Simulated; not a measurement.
# Zn2AgAu, PBE: a self-consistent calculation at fixed positions

Program: an electronic-structure code (development build), plane waves with its own PAW datasets. The cell matches entry 2310025 of the Crystallography Open Database, at 1.027 times its volume per atom.

## Input

Lengths are in Å, energies in eV and positions fractional. Keys for the starting density, mixing and convergence are left out.

```yaml
crystal:
  lattice:
    - [0.0, 3.175518, 3.175518]
    - [3.175518, 0.0, 3.175518]
    - [3.175518, 3.175518, 0.0]
  atoms:
    - { symbol: Zn, position: [0.25, 0.25, 0.25] }
    - { symbol: Zn, position: [0.75, 0.75, 0.75] }
    - { symbol: Ag, position: [0.0, 0.0, 0.0] }
    - { symbol: Au, position: [0.5, 0.5, 0.5] }
kpoints:
  mp_grid: { grid: [5, 5, 5], shift: [0.0, 0.0, 0.0] }
magnetization:
  spin_polarized: false
scf:
  occupations: { method: fermi_dirac }
  lower_state_search: "off"
hamiltonian:
  pseudopotentials: { kind: paw }
  xc: pbe
basis:
  ecutwfc: 420
```

## Result

- Free energy: -27378.5936 eV per cell, -6844.6484 eV per atom (its zero depends on the PAW datasets)
- Energy extrapolated to zero smearing: -27378.5751 eV per cell
- Valence electrons: 62
- k-points at the start of the run: 10
- Spin: not polarised

Electrons near each atom are the smooth valence density's integral over a sphere (radii in Å: Zn 1.40, Ag 1.40, Au 1.40). The spheres may overlap, only waves up to 11 Å⁻¹ are summed, and the values aren't ionic charges.

| Atom | Electrons |
|---|---|
| Zn 1 | 11.31 |
| Zn 2 | 11.31 |
| Ag 3 | 18.13 |
| Au 4 | 17.89 |

Long-wave Fourier components of the smooth valence density, as its integral over the cell times exp(-iG·r), in electrons:

| h k l | d, Å | Re | Im |
|---|---|---|---|
| 0 0 1 | 3.667 | 0.68 | 0.00 |
| 0 1 0 | 3.667 | 0.68 | 0.00 |
| 1 0 0 | 3.667 | 0.68 | 0.00 |
| 1 1 1 | 3.667 | 0.68 | 0.00 |
| 0 1 1 | 3.175 | 8.06 | 0.00 |
| 1 0 1 | 3.175 | 8.06 | 0.00 |
| 1 1 0 | 3.175 | 8.06 | 0.00 |
| 0 1 -1 | 2.245 | 32.0 | 0.00 |
| 1 0 -1 | 2.245 | 32.0 | 0.00 |
| 1 1 2 | 2.245 | 32.0 | 0.00 |
| 1 -1 0 | 2.245 | 32.0 | 0.00 |
| 1 2 1 | 2.245 | 32.0 | 0.00 |
| 2 1 1 | 2.245 | 32.0 | 0.00 |
| 0 1 2 | 1.915 | 1.35 | 0.00 |

This state isn't known to be the ground state.
